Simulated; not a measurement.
# Li, r2SCAN: a self-consistent calculation at fixed positions

Program: an electronic-structure code (development build), plane waves with its own PAW datasets. The system is an isolated atom, molecule or cluster in a periodic box.

## Input

Lengths are in Å, energies in eV and positions fractional. Keys for the starting density, mixing and convergence are left out.

```yaml
crystal:
  lattice:
    - [11.248246, 0.0, 0.0]
    - [0.0, 11.415051, 0.0]
    - [0.0, 0.0, 8.58151]
  atoms:
    - { symbol: Li, position: [0.611699, 0.743488, 0.466024] }
kpoints:
  mp_grid: { grid: [1, 1, 1], shift: [0.0, 0.0, 0.0] }
magnetization:
  spin_polarized: false
scf:
  occupations: { method: fermi_dirac }
  lower_state_search: "off"
hamiltonian:
  pseudopotentials: { kind: paw }
  xc: r2scan
basis:
  ecutwfc: 500
```

## Result

- Free energy: -203.3503 eV per cell, -203.3503 eV per atom (its zero depends on the PAW datasets)
- Energy extrapolated to zero smearing: -203.2810 eV per cell
- Valence electrons: 3
- k-points at the start of the run: 1
- Spin: not polarised

Electrons near each atom are the smooth valence density's integral over a sphere (radii in Å: Li 1.40). The spheres may overlap, only waves up to 11 Å⁻¹ are summed, and the values aren't ionic charges.

| Atom | Electrons |
|---|---|
| Li 1 | 2.18 |

Long-wave Fourier components of the smooth valence density, as its integral over the cell times exp(-iG·r), in electrons:

| h k l | d, Å | Re | Im |
|---|---|---|---|
| 0 1 0 | 11.415 | -0.11 | 2.74 |
| 1 0 0 | 11.248 | -2.09 | 1.77 |
| 0 0 1 | 8.582 | -2.49 | -0.54 |
| 1 1 0 | 8.012 | -1.56 | -2.01 |
| 1 -1 0 | 8.012 | 1.72 | 1.87 |
| 0 1 1 | 6.859 | 0.60 | -2.33 |
| 0 1 -1 | 6.859 | -0.41 | -2.37 |
| 1 0 1 | 6.823 | 2.12 | -1.13 |
| 1 0 -1 | 6.823 | 1.46 | -1.90 |
| 1 1 1 | 5.856 | 0.99 | 2.06 |
| 1 1 -1 | 5.856 | 1.75 | 1.46 |
| 1 -1 1 | 5.856 | -1.15 | -1.97 |
| 1 -1 -1 | 5.856 | -1.86 | -1.32 |
| 0 2 0 | 5.707 | -2.27 | -0.19 |

This state isn't known to be the ground state.
